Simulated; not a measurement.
# O4CaGeLi2, PBE: a self-consistent calculation at fixed positions

Program: an electronic-structure code (development build), plane waves with its own PAW datasets. The cell is strained, with displaced atoms. It was generated, and needn't be a real material.

## Input

Lengths are in Å, energies in eV and positions fractional. Keys for the starting density, mixing and convergence are left out.

```yaml
crystal:
  lattice:
    - [-2.525081, 2.65151, 3.335561]
    - [2.491524, -2.538736, 3.221491]
    - [2.515146, 2.528801, -3.247649]
  atoms:
    - { symbol: O, position: [0.352428, 0.377478, 0.412631] }
    - { symbol: O, position: [0.652908, 0.050411, 0.008127] }
    - { symbol: O, position: [0.955594, 0.965844, 0.616993] }
    - { symbol: O, position: [0.028568, 0.643202, 0.997675] }
    - { symbol: Ca, position: [0.482438, 0.492779, 0.001577] }
    - { symbol: Ge, position: [0.00685, 0.019682, 0.007079] }
    - { symbol: Li, position: [0.740033, 0.261087, 0.497755] }
    - { symbol: Li, position: [0.238563, 0.743449, 0.496643] }
kpoints:
  mp_grid: { grid: [4, 5, 5], shift: [0.0, 0.5, 0.0] }
magnetization:
  spin_polarized: false
scf:
  occupations: { method: fermi_dirac }
  lower_state_search: "off"
hamiltonian:
  pseudopotentials: { kind: paw }
  xc: pbe
basis:
  ecutwfc: 420
```

## Result

- Free energy: -8798.6495 eV per cell, -1099.8312 eV per atom (its zero depends on the PAW datasets)
- Energy extrapolated to zero smearing: -8798.6495 eV per cell
- Valence electrons: 54
- k-points at the start of the run: 51
- Spin: not polarised

Electrons near each atom are the smooth valence density's integral over a sphere (radii in Å: O 0.95, Ca 1.40, Ge 1.40, Li 1.40). The spheres may overlap, only waves up to 11 Å⁻¹ are summed, and the values aren't ionic charges.

| Atom | Electrons |
|---|---|
| O 1 | 5.79 |
| O 2 | 5.77 |
| O 3 | 5.84 |
| O 4 | 5.75 |
| Ca 5 | 8.53 |
| Ge 6 | 15.19 |
| Li 7 | 3.89 |
| Li 8 | 4.00 |

Long-wave Fourier components of the smooth valence density, as the integral over the cell of the density times exp(-iG·r), in electrons:

| h k l | d, Å | Re | Im |
|---|---|---|---|
| 1 0 0 | 4.132 | 8.12 | -0.62 |
| 1 0 -1 | 3.998 | 8.02 | -0.19 |
| 0 1 -1 | 3.997 | 8.08 | -1.58 |
| 0 1 0 | 3.959 | 6.68 | -1.69 |
| 1 -1 0 | 3.606 | 14.9 | 1.73 |
| 0 0 1 | 3.593 | 14.7 | -0.03 |
| 1 1 -1 | 3.277 | 4.38 | -0.44 |
| 1 -1 1 | 2.589 | 4.64 | 0.70 |
| 1 -1 -1 | 2.503 | 3.95 | -0.05 |
| 2 0 -1 | 2.464 | 16.8 | -11.6 |
| 1 1 0 | 2.441 | 16.3 | 12.4 |
| 1 1 -2 | 2.402 | 14.7 | 12.8 |
| 0 2 -1 | 2.388 | 14.7 | -13.9 |
| 2 -1 0 | 2.197 | 2.55 | -7.54 |

This state isn't known to be the ground state.
